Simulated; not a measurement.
# Fe2Yb2Ge2, r2SCAN: a self-consistent calculation at fixed positions

Program: an electronic-structure code (development build), plane waves with its own PAW datasets. The cell is strained, with displaced atoms. It was generated, and needn't be a real material.

## Input

Lengths are in Å, energies in eV and positions fractional. Keys for the starting density, mixing and convergence are left out.

```yaml
crystal:
  lattice:
    - [0.028718, 3.949979, 0.025529]
    - [5.301701, -1.935977, -0.171331]
    - [-1.037623, 1.931302, -5.25495]
  atoms:
    - { symbol: Fe, position: [0.21687, 0.866421, 0.350069] }
    - { symbol: Fe, position: [0.790288, 0.190138, 0.609591] }
    - { symbol: Yb, position: [0.428085, 0.651471, 0.802343] }
    - { symbol: Yb, position: [0.629486, 0.345882, 0.2103] }
    - { symbol: Ge, position: [0.178209, 0.096964, 0.795401] }
    - { symbol: Ge, position: [0.883244, 0.86767, 0.167746] }
kpoints:
  mp_grid: { grid: [5, 4, 4], shift: [0.5, 0.5, 0.0] }
magnetization:
  spin_polarized: false
scf:
  occupations: { method: fermi_dirac, width: 0.0527 }
  lower_state_search: standard
hamiltonian:
  pseudopotentials: { kind: paw }
  xc: r2scan
basis:
  ecutwfc: 500
```

## Result

- Free energy: -45187.6988 eV per cell, -7531.2831 eV per atom (its zero depends on the PAW datasets)
- Energy extrapolated to zero smearing: -45187.6450 eV per cell
- Valence electrons: 108
- k-points at the start of the run: 40
- Spin: not polarised

Electrons near each atom are the smooth valence density's integral over a sphere (radii in Å: Fe 1.40, Yb 1.40, Ge 1.40). The spheres may overlap, only waves up to 11 Å⁻¹ are summed, and the values aren't ionic charges.

| Atom | Electrons |
|---|---|
| Fe 1 | 16.23 |
| Fe 2 | 15.77 |
| Yb 3 | 22.07 |
| Yb 4 | 22.08 |
| Ge 5 | 13.37 |
| Ge 6 | 13.85 |

Long-wave Fourier components of the smooth valence density, as its integral over the cell times exp(-iG·r), in electrons:

| h k l | d, Å | Re | Im |
|---|---|---|---|
| 0 0 1 | 5.296 | 1.92 | -1.84 |
| 0 1 0 | 5.244 | 9.19 | -0.80 |
| 0 1 -1 | 4.081 | -8.26 | 9.02 |
| 1 0 0 | 3.583 | -10.3 | 2.66 |
| 1 -1 1 | 3.528 | -22.6 | 5.41 |
| 0 1 1 | 3.450 | -8.74 | 4.95 |
| 1 -1 0 | 3.429 | 1.32 | -8.78 |
| 1 0 1 | 3.426 | 10.4 | -6.42 |
| 1 0 -1 | 2.655 | -21.0 | 4.46 |
| 0 0 2 | 2.648 | -38.9 | -1.16 |
| 1 1 0 | 2.640 | 46.5 | -8.73 |
| 0 2 0 | 2.622 | -16.9 | 3.60 |
| 1 -1 2 | 2.608 | -10.4 | 11.2 |
| 1 -2 1 | 2.597 | 36.0 | 2.98 |

This state isn't known to be the ground state.
